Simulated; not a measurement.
# I2Sb2Se4Mn2, r2SCAN: a self-consistent calculation at fixed positions

Program: an electronic-structure code (development build), plane waves with its own PAW datasets. The cell is a slab in vacuum. It was generated, and needn't be a real material.

## Input

Lengths are in Å, energies in eV and positions fractional. Keys for the starting density, mixing and convergence are left out.

```yaml
crystal:
  lattice:
    - [3.973383, 0.0, 0.0]
    - [-2.222693, 6.835997, 0.0]
    - [0.0, 0.0, 24.98175309]
  atoms:
    - { symbol: I, position: [0.333456, 0.678145, 0.34024834] }
    - { symbol: I, position: [0.659799, 0.288225, 0.39529486] }
    - { symbol: Sb, position: [0.358524, 0.595948, 0.49034337] }
    - { symbol: Sb, position: [0.689223, 0.465214, 0.65232664] }
    - { symbol: Se, position: [0.049024, 0.150544, 0.65975166] }
    - { symbol: Se, position: [0.955749, 0.872594, 0.46645737] }
    - { symbol: Se, position: [0.417261, 0.709593, 0.58481293] }
    - { symbol: Se, position: [0.730505, 0.348513, 0.54253015] }
    - { symbol: Mn, position: [0.947961, 0.019389, 0.55562621] }
    - { symbol: Mn, position: [0.010221, 0.995795, 0.3753259] }
kpoints:
  mp_grid: { grid: [5, 3, 1], shift: [0.5, 0.0, 0.0] }
magnetization:
  spin_polarized: false
scf:
  occupations: { method: fermi_dirac }
  lower_state_search: "off"
hamiltonian:
  pseudopotentials: { kind: paw }
  xc: r2scan
efield:
  axis: 3
  dipole_correction: true
  amplitude: -0.134
basis:
  ecutwfc: 500
```

## Result

- Free energy: -57771.0959 eV per cell, -5777.1096 eV per atom (its zero depends on the PAW datasets)
- Energy extrapolated to zero smearing: -57770.9131 eV per cell
- Valence electrons: 158
- k-points at the start of the run: 8
- Spin: not polarised

Electrons near each atom are the smooth valence density's integral over a sphere (radii in Å: I 1.40, Sb 1.40, Se 1.40, Mn 1.40). The spheres may overlap, only waves up to 11 Å⁻¹ are summed, and the values aren't ionic charges.

| Atom | Electrons |
|---|---|
| I 1 | 15.03 |
| I 2 | 15.08 |
| Sb 3 | 12.98 |
| Sb 4 | 12.78 |
| Se 5 | 14.83 |
| Se 6 | 15.10 |
| Se 7 | 15.08 |
| Se 8 | 14.91 |
| Mn 9 | 13.98 |
| Mn 10 | 13.95 |

Long-wave Fourier components of the smooth valence density, as its integral over the cell times exp(-iG·r), in electrons:

| h k l | d, Å | Re | Im |
|---|---|---|---|
| 0 0 1 | 24.982 | -123 | 3.68 |
| 0 0 2 | 12.491 | 46.4 | -5.22 |
| 0 0 3 | 8.327 | 17.1 | 5.84 |
| 0 1 0 | 6.836 | 0.20 | 3.07 |
| 0 1 1 | 6.594 | 13.1 | -10.6 |
| 0 1 -1 | 6.594 | -15.6 | 1.17 |
| 0 0 4 | 6.245 | -31.5 | -9.08 |
| 0 1 2 | 5.997 | -9.14 | 18.4 |
| 0 1 -2 | 5.997 | 14.2 | -1.28 |
| 0 1 3 | 5.284 | -5.92 | -21.6 |
| 0 1 -3 | 5.284 | 4.78 | -2.42 |
| 0 0 5 | 4.996 | 6.90 | 16.0 |
| 0 1 4 | 4.611 | 11.6 | 16.6 |
| 0 1 -4 | 4.611 | -21.8 | 8.34 |

This state isn't known to be the ground state.
